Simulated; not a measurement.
# ErAl2Os2, a composed functional: a self-consistent calculation at fixed positions

Program: an electronic-structure code (development build), plane waves with its own PAW datasets. The cell is a known structure type with other elements put in, at an estimated volume. It was generated, and needn't be a real material.

## Input

Lengths are in Å, energies in eV and positions fractional. Keys for the starting density, mixing and convergence are left out.

```yaml
crystal:
  lattice:
    - [0.0, 4.03384482, 0.0]
    - [4.03384482, 0.0, 0.0]
    - [2.01692291, 2.01692291, -4.79138875]
  atoms:
    - { symbol: Er, position: [0.0, 0.0, 0.0] }
    - { symbol: Al, position: [0.3697, 0.3697, 0.2606] }
    - { symbol: Al, position: [0.6303, 0.6303, 0.7394] }
    - { symbol: Os, position: [0.75, 0.25, 0.5] }
    - { symbol: Os, position: [0.25, 0.75, 0.5] }
kpoints:
  mp_grid: { grid: [5, 5, 4], shift: [0.5, 0.5, 0.0] }
magnetization:
  spin_polarized: false
scf:
  occupations: { method: fermi_dirac, width: 0.1163 }
  lower_state_search: "off"
hamiltonian:
  pseudopotentials: { kind: paw }
  xc: { exchange: { slater: 0.83, pbe: 0.17 }, correlation: pbe }
basis:
  ecutwfc: 420
```

## Result

- Free energy: -35027.6803 eV per cell, -7005.5361 eV per atom (its zero depends on the PAW datasets)
- Energy extrapolated to zero smearing: -35027.3039 eV per cell
- Valence electrons: 60
- k-points at the start of the run: 33
- Spin: not polarised

Electrons near each atom are the smooth valence density's integral over a sphere (radii in Å: Er 1.40, Al 1.40, Os 1.40). The spheres may overlap, only waves up to 11 Å⁻¹ are summed, and the values aren't ionic charges.

| Atom | Electrons |
|---|---|
| Er 1 | 20.06 |
| Al 2 | 3.39 |
| Al 3 | 3.39 |
| Os 4 | 15.30 |
| Os 5 | 15.30 |

Long-wave Fourier components of the smooth valence density, as its integral over the cell times exp(-iG·r), in electrons:

| h k l | d, Å | Re | Im |
|---|---|---|---|
| 0 0 1 | 4.791 | -7.50 | 0.00 |
| 0 1 1 | 3.718 | 15.0 | 0.00 |
| 1 0 0 | 3.718 | 15.0 | 0.00 |
| 1 0 1 | 3.718 | 15.0 | 0.00 |
| 0 1 0 | 3.718 | 15.0 | 0.00 |
| 1 1 1 | 2.852 | -2.30 | 0.00 |
| 1 -1 0 | 2.852 | -2.30 | 0.00 |
| 0 1 2 | 2.504 | 13.1 | 0.00 |
| 0 1 -1 | 2.504 | 13.1 | 0.00 |
| 1 0 2 | 2.504 | 13.1 | 0.00 |
| 1 0 -1 | 2.504 | 13.1 | 0.00 |
| 1 1 0 | 2.451 | 26.5 | 0.00 |
| 1 1 2 | 2.451 | 26.5 | 0.00 |
| 1 -1 1 | 2.451 | 26.5 | 0.00 |

This state isn't known to be the ground state.
